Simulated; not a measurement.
# Tl5Cl5O20, a composed functional: a self-consistent calculation at fixed positions

Program: an electronic-structure code (development build), plane waves with its own PAW datasets. The cell is a slab in vacuum. It was generated, and needn't be a real material.

## Input

Lengths are in Å, energies in eV and positions fractional. Keys for the starting density, mixing and convergence are left out.

```yaml
crystal:
  lattice:
    - [5.246478, 0.0, 0.0]
    - [2.645383, -4.635443, 0.0]
    - [0.0, 0.0, 36.9742442]
  atoms:
    - { symbol: Tl, position: [0.73835, 0.723374, 0.28462692] }
    - { symbol: Tl, position: [0.07407, 0.056757, 0.40148671] }
    - { symbol: Tl, position: [0.407365, 0.401411, 0.5196436] }
    - { symbol: Tl, position: [0.767779, 0.719444, 0.63740344] }
    - { symbol: Tl, position: [0.084219, 0.078321, 0.75485631] }
    - { symbol: Cl, position: [0.0698, 0.058761, 0.22988976] }
    - { symbol: Cl, position: [0.392477, 0.397643, 0.34280907] }
    - { symbol: Cl, position: [0.733948, 0.716171, 0.46176006] }
    - { symbol: Cl, position: [0.076916, 0.05901, 0.57948987] }
    - { symbol: Cl, position: [0.423893, 0.407192, 0.69504007] }
    - { symbol: O, position: [0.238024, 0.225067, 0.24104639] }
    - { symbol: O, position: [0.570567, 0.551048, 0.35676175] }
    - { symbol: O, position: [0.917046, 0.900984, 0.47469175] }
    - { symbol: O, position: [0.243168, 0.229792, 0.59211042] }
    - { symbol: O, position: [0.594217, 0.563512, 0.71137672] }
    - { symbol: O, position: [0.740184, 0.223764, 0.24065184] }
    - { symbol: O, position: [0.064184, 0.580359, 0.35785447] }
    - { symbol: O, position: [0.406015, 0.909069, 0.47652936] }
    - { symbol: O, position: [0.74086, 0.253377, 0.58965805] }
    - { symbol: O, position: [0.083093, 0.5778, 0.71152102] }
    - { symbol: O, position: [0.229814, 0.735449, 0.24018806] }
    - { symbol: O, position: [0.560194, 0.066516, 0.35750664] }
    - { symbol: O, position: [0.930045, 0.38763, 0.47639757] }
    - { symbol: O, position: [0.263204, 0.7103, 0.59415157] }
    - { symbol: O, position: [0.589471, 0.050525, 0.71023978] }
    - { symbol: O, position: [0.392804, 0.387342, 0.29962477] }
    - { symbol: O, position: [0.719997, 0.75257, 0.41666474] }
    - { symbol: O, position: [0.072519, 0.069512, 0.53492089] }
    - { symbol: O, position: [0.45308, 0.376417, 0.65124601] }
    - { symbol: O, position: [0.755856, 0.726723, 0.77011024] }
kpoints:
  mp_grid: { grid: [4, 4, 1], shift: [0.5, 0.5, 0.0] }
magnetization:
  spin_polarized: false
scf:
  occupations: { method: fermi_dirac, width: 0.0121 }
  lower_state_search: "off"
hamiltonian:
  pseudopotentials: { kind: paw }
  xc: { exchange: { rpw86: 0.57, pbe: 0.43 }, correlation: pbe }
efield:
  axis: 3
  dipole_correction: true
  amplitude: 0.215
basis:
  ecutwfc: 420
```

## Result

- Free energy: -74255.8070 eV per cell, -2475.1936 eV per atom (its zero depends on the PAW datasets)
- Energy extrapolated to zero smearing: -74255.7973 eV per cell
- Valence electrons: 220
- k-points at the start of the run: 8
- Spin: not polarised

Electrons near each atom are the smooth valence density's integral over a sphere (radii in Å: Tl 1.40, Cl 1.28, O 0.95). The spheres may overlap, only waves up to 11 Å⁻¹ are summed, and the values aren't ionic charges.

| Atom | Electrons |
|---|---|
| Tl 1 | 11.08 |
| Tl 2 | 11.08 |
| Tl 3 | 11.08 |
| Tl 4 | 11.08 |
| Tl 5 | 11.00 |
| Cl 6 | 8.15 |
| Cl 7 | 8.31 |
| Cl 8 | 7.76 |
| Cl 9 | 8.00 |
| Cl 10 | 7.75 |
| O 11 | 5.65 |
| O 12 | 5.64 |
| O 13 | 5.48 |
| O 14 | 5.62 |
| O 15 | 5.60 |
| O 16 | 5.69 |
| O 17 | 5.64 |
| O 18 | 5.62 |
| O 19 | 5.65 |
| O 20 | 5.53 |
| O 21 | 5.70 |
| O 22 | 5.61 |
| O 23 | 5.58 |
| O 24 | 5.50 |
| O 25 | 5.47 |
| O 26 | 5.64 |
| O 27 | 5.54 |
| O 28 | 5.58 |
| O 29 | 5.59 |
| O 30 | 5.18 |

Long-wave Fourier components of the smooth valence density, as its integral over the cell times exp(-iG·r), in electrons:

| h k l | d, Å | Re | Im |
|---|---|---|---|
| 0 0 1 | 36.974 | -115 | -4.35 |
| 0 0 2 | 18.487 | -31.9 | -2.01 |
| 0 0 3 | 12.325 | 28.3 | 4.10 |
| 0 0 4 | 9.244 | 29.4 | 2.94 |
| 0 0 5 | 7.395 | -6.18 | -0.75 |
| 0 0 6 | 6.162 | -25.3 | -7.49 |
| 0 0 7 | 5.282 | -9.15 | -3.47 |
| 0 1 0 | 4.635 | -1.52 | -0.74 |
| 0 0 8 | 4.622 | 34.8 | 26.2 |
| 0 1 1 | 4.599 | 1.95 | -1.70 |
| 0 1 -1 | 4.599 | 1.78 | 2.73 |
| 1 1 0 | 4.575 | -0.24 | 0.27 |
| 1 0 0 | 4.557 | 0.06 | 0.13 |
| 1 1 1 | 4.541 | 0.84 | -0.57 |

This state isn't known to be the ground state.
